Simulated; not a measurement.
# Ga2Ca2N2, a composed functional: a self-consistent calculation at fixed positions

Program: an electronic-structure code (development build), plane waves with its own PAW datasets. The cell is strained, with displaced atoms. It was generated, and needn't be a real material.

## Input

Lengths are in Å, energies in eV and positions fractional. Keys for the starting density, mixing and convergence are left out.

```yaml
crystal:
  lattice:
    - [3.516775, 0.000822, -0.0877]
    - [0.000822, 3.542798, 0.053494]
    - [-0.185669, 0.113251, 7.361998]
  atoms:
    - { symbol: Ga, position: [0.0494, 0.506191, 0.082974] }
    - { symbol: Ga, position: [0.517685, 0.002, 0.890659] }
    - { symbol: Ca, position: [0.995349, 0.463858, 0.657029] }
    - { symbol: Ca, position: [0.536678, 0.042743, 0.345306] }
    - { symbol: "N", position: [0.075586, 0.535573, 0.318005] }
    - { symbol: "N", position: [0.502642, 0.946913, 0.695858] }
kpoints:
  mp_grid: { grid: [3, 3, 2], shift: [0, 0, 0] }
magnetization:
  spin_polarized: false
scf:
  occupations: { method: fermi_dirac }
hamiltonian:
  pseudopotentials: { kind: paw }
  xc: { exchange: pbe, correlation: pbe, exx: { coeff: 0.383 } }
basis:
  ecutwfc: 420
```

## Result

The hybrid ran on the mesh above. Its free energy and density were then corrected to a 5×5×3 mesh, by adding the change that a PBE run showed between the two meshes.

- Free energy: -11972.9394 eV per cell, -1995.4899 eV per atom (its zero depends on the PAW datasets)
- Valence electrons: 56
- k-points at the start of the run: 10
- Spin: not polarised

Electrons near each atom are the smooth valence density's integral over a sphere (radii in Å: Ga 1.40, Ca 1.40, N 1.02). The spheres may overlap, only waves up to 11 Å⁻¹ are summed, and the values aren't ionic charges.

| Atom | Electrons |
|---|---|
| Ga 1 | 12.56 |
| Ga 2 | 13.61 |
| Ca 3 | 8.57 |
| Ca 4 | 8.59 |
| N 5 | 4.99 |
| N 6 | 5.41 |

Long-wave Fourier components of the smooth valence density, as its integral over the cell times exp(-iG·r), in electrons:

| h k l | d, Å | Re | Im |
|---|---|---|---|
| 0 0 1 | 7.353 | 6.38 | 1.83 |
| 0 0 2 | 3.676 | -3.69 | 1.82 |
| 0 1 0 | 3.542 | -0.17 | -0.65 |
| 1 0 0 | 3.513 | -0.70 | -2.06 |
| 1 0 -1 | 3.234 | 3.15 | 5.37 |
| 0 1 1 | 3.229 | -0.94 | 8.79 |
| 0 1 -1 | 3.153 | -0.26 | -6.60 |
| 1 0 1 | 3.110 | -2.25 | -8.86 |
| 1 0 -2 | 2.606 | 5.74 | 19.1 |
| 0 1 2 | 2.590 | -2.04 | 19.7 |
| 0 1 -2 | 2.513 | -3.40 | -19.7 |
| 1 1 0 | 2.496 | -29.7 | 5.84 |
| 1 -1 0 | 2.492 | -31.0 | 5.50 |
| 1 0 2 | 2.479 | -0.09 | -19.9 |

This state isn't known to be the ground state.
